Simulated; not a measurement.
# Cs2, r2SCAN: a self-consistent calculation at fixed positions

Program: an electronic-structure code (development build), plane waves with its own PAW datasets. The system is an isolated atom, molecule or cluster in a periodic box.

## Input

Lengths are in Å, energies in eV and positions fractional. Keys for the starting density, mixing and convergence are left out.

```yaml
crystal:
  lattice:
    - [14.813075, 0.0, 0.0]
    - [0.0, 14.813075, 0.0]
    - [0.0, 0.0, 14.813075]
  atoms:
    - { symbol: Cs, position: [0.5, 0.5, 0.328227679], spin: 2.0 }
    - { symbol: Cs, position: [0.5, 0.5, 0.671772321] }
kpoints:
  mp_grid: { grid: [1, 1, 1], shift: [0.0, 0.0, 0.0] }
magnetization:
  spin_polarized: true
scf:
  occupations: { method: fermi_dirac, width: 0.0138 }
hamiltonian:
  pseudopotentials: { kind: paw }
  xc: r2scan
basis:
  ecutwfc: 500
```

## Result

- Free energy: -11370.8257 eV per cell, -5685.4129 eV per atom (its zero depends on the PAW datasets)
- Energy extrapolated to zero smearing: -11370.8257 eV per cell
- Valence electrons: 18
- k-points at the start of the run: 1
- Spin: collinear
- Total spin moment of the cell: about 0.0 μB

Electrons near each atom are the smooth valence density's integral over a sphere (radii in Å: Cs 1.40). The spheres may overlap, only waves up to 11 Å⁻¹ are summed, and the values aren't ionic charges. The spin moments are the program's own, from other spheres that don't overlap.

| Atom | Electrons | Spin moment, μB |
|---|---|---|
| Cs 1 | 6.65 | 0.14 |
| Cs 2 | 6.65 | -0.14 |

Long-wave Fourier components of the smooth valence density, as its integral over the cell times exp(-iG·r), in electrons:

| h k l | d, Å | Re | Im |
|---|---|---|---|
| 0 0 1 | 14.813 | -8.12 | 0.00 |
| 0 1 0 | 14.813 | -16.9 | 0.00 |
| 1 0 0 | 14.813 | -16.9 | 0.00 |
| 0 1 1 | 10.474 | 7.62 | 0.00 |
| 0 1 -1 | 10.474 | 7.62 | 0.00 |
| 1 0 1 | 10.474 | 7.62 | 0.00 |
| 1 0 -1 | 10.474 | 7.62 | 0.00 |
| 1 1 0 | 10.474 | 15.9 | 0.00 |
| 1 -1 0 | 10.474 | 15.9 | 0.00 |
| 1 1 1 | 8.552 | -7.18 | 0.00 |
| 1 1 -1 | 8.552 | -7.18 | 0.00 |
| 1 -1 1 | 8.552 | -7.18 | 0.00 |
| 1 -1 -1 | 8.552 | -7.18 | 0.00 |
| 0 0 2 | 7.407 | -7.50 | 0.00 |

This state isn't known to be the ground state.
